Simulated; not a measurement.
# NdN, r2SCAN0: a self-consistent calculation at fixed positions

Program: an electronic-structure code (development build), plane waves with its own PAW datasets. The cell is a known structure type with other elements put in, at an estimated volume. It was generated, and needn't be a real material.

## Input

Lengths are in Å, energies in eV and positions fractional. Keys for the starting density, mixing and convergence are left out.

```yaml
crystal:
  lattice:
    - [0.0, 2.535832, 2.535832]
    - [2.535832, 0.0, 2.535832]
    - [2.535832, 2.535832, 0.0]
  atoms:
    - { symbol: Nd, position: [0.0, 0.0, 0.0], spin: 3.0 }
    - { symbol: "N", position: [0.5, 0.5, 0.5] }
kpoints:
  mp_grid: { grid: [6, 6, 6], shift: [0, 0, 0] }
magnetization:
  spin_polarized: true
scf:
  occupations: { method: fermi_dirac }
hamiltonian:
  pseudopotentials: { kind: paw }
  xc: r2scan0
basis:
  ecutwfc: 500
```

## Result

- Free energy: -7731.5785 eV per cell, -3865.7892 eV per atom (its zero depends on the PAW datasets)
- Energy extrapolated to zero smearing: -7731.5784 eV per cell
- Valence electrons: 19
- k-points at the start of the run: 16
- Spin: collinear
- Total spin moment of the cell: about 3.0 μB

Electrons near each atom are the smooth valence density's integral over a sphere (radii in Å: Nd 1.40, N 1.02). The spheres may overlap, only waves up to 11 Å⁻¹ are summed, and the values aren't ionic charges. The spin moments are the program's own, from other spheres that don't overlap.

| Atom | Electrons | Spin moment, μB |
|---|---|---|
| Nd 1 | 11.54 | 2.96 |
| N 2 | 4.86 | -0.10 |

Long-wave Fourier components of the smooth valence density, as its integral over the cell times exp(-iG·r), in electrons:

| h k l | d, Å | Re | Im |
|---|---|---|---|
| 0 0 1 | 2.928 | 2.84 | 0.00 |
| 0 1 0 | 2.928 | 2.84 | 0.00 |
| 1 0 0 | 2.928 | 2.84 | 0.00 |
| 1 1 1 | 2.928 | 2.84 | 0.00 |
| 0 1 1 | 2.536 | 8.19 | 0.00 |
| 1 0 1 | 2.536 | 8.19 | 0.00 |
| 1 1 0 | 2.536 | 8.19 | 0.00 |
| 0 1 -1 | 1.793 | 3.83 | 0.00 |
| 1 0 -1 | 1.793 | 3.83 | 0.00 |
| 1 1 2 | 1.793 | 3.83 | 0.00 |
| 1 -1 0 | 1.793 | 3.83 | 0.00 |
| 1 2 1 | 1.793 | 3.83 | 0.00 |
| 2 1 1 | 1.793 | 3.83 | 0.00 |
| 0 1 2 | 1.529 | 0.15 | 0.00 |

This state isn't known to be the ground state. A hybrid can settle in a wrong state on a partly filled d or f shell, so these values are doubtful.
